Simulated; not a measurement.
# In4Ni2S8, PBE: a self-consistent calculation at fixed positions

Program: an electronic-structure code (development build), plane waves with its own PAW datasets. The cell is disordered. It was generated, and needn't be a real material.

## Input

Lengths are in Å, energies in eV and positions fractional. Keys for the starting density, mixing and convergence are left out.

```yaml
crystal:
  lattice:
    - [5.966396, -0.756428, 0.501965]
    - [-1.899836, 7.584915, -1.400181]
    - [0.437617, -0.320524, 7.18047]
  atoms:
    - { symbol: In, position: [0.6259, 0.23914, 0.741018] }
    - { symbol: In, position: [0.816433, 0.66175, 0.745472] }
    - { symbol: In, position: [0.996868, 0.096957, 0.831781] }
    - { symbol: In, position: [0.522154, 0.374082, 0.411266] }
    - { symbol: Ni, position: [0.27019, 0.9043, 0.560452] }
    - { symbol: Ni, position: [0.890502, 0.406681, 0.084247] }
    - { symbol: S, position: [0.35406, 0.464095, 0.940242] }
    - { symbol: S, position: [0.269655, 0.57514, 0.311345] }
    - { symbol: S, position: [0.002683, 0.883065, 0.091655] }
    - { symbol: S, position: [0.653535, 0.87848, 0.346677] }
    - { symbol: S, position: [0.124185, 0.442787, 0.644708] }
    - { symbol: S, position: [0.912975, 0.695633, 0.355189] }
    - { symbol: S, position: [0.441554, 0.019696, 0.172645] }
    - { symbol: S, position: [0.034388, 0.203617, 0.314088] }
kpoints:
  mp_grid: { grid: [3, 3, 3], shift: [0.0, 0.5, 0.0] }
magnetization:
  spin_polarized: false
scf:
  occupations: { method: fermi_dirac }
  lower_state_search: "off"
hamiltonian:
  pseudopotentials: { kind: paw }
  xc: pbe
basis:
  ecutwfc: 420
```

## Result

- Free energy: -41280.8608 eV per cell, -2948.6329 eV per atom (its zero depends on the PAW datasets)
- Energy extrapolated to zero smearing: -41280.6835 eV per cell
- Valence electrons: 136
- k-points at the start of the run: 14
- Spin: not polarised

Electrons near each atom are the smooth valence density's integral over a sphere (radii in Å: In 1.40, Ni 1.38, S 1.32). The spheres may overlap, only waves up to 11 Å⁻¹ are summed, and the values aren't ionic charges.

| Atom | Electrons |
|---|---|
| In 1 | 11.34 |
| In 2 | 11.34 |
| In 3 | 11.32 |
| In 4 | 11.33 |
| Ni 5 | 17.13 |
| Ni 6 | 17.10 |
| S 7 | 5.08 |
| S 8 | 5.05 |
| S 9 | 5.10 |
| S 10 | 5.05 |
| S 11 | 5.09 |
| S 12 | 5.18 |
| S 13 | 5.01 |
| S 14 | 5.03 |

Long-wave Fourier components of the smooth valence density, as its integral over the cell times exp(-iG·r), in electrons:

| h k l | d, Å | Re | Im |
|---|---|---|---|
| 0 1 0 | 7.238 | -6.07 | -10.7 |
| 0 0 1 | 6.986 | -7.82 | 5.47 |
| 0 1 -1 | 5.597 | -11.6 | -22.4 |
| 1 0 0 | 5.591 | 13.5 | 5.09 |
| 1 -1 0 | 5.439 | -11.0 | -21.6 |
| 1 -1 1 | 4.817 | 8.11 | 19.8 |
| 0 1 1 | 4.601 | -9.17 | -4.60 |
| 1 0 1 | 4.520 | 18.3 | 20.4 |
| 1 0 -1 | 4.226 | 22.8 | 15.5 |
| 1 -1 -1 | 3.908 | -9.42 | 8.17 |
| 1 1 0 | 3.825 | 7.66 | -13.2 |
| 1 -2 0 | 3.681 | -6.56 | -8.58 |
| 1 -2 1 | 3.641 | 25.6 | -21.9 |
| 0 2 0 | 3.619 | 7.21 | 21.6 |

This state isn't known to be the ground state.
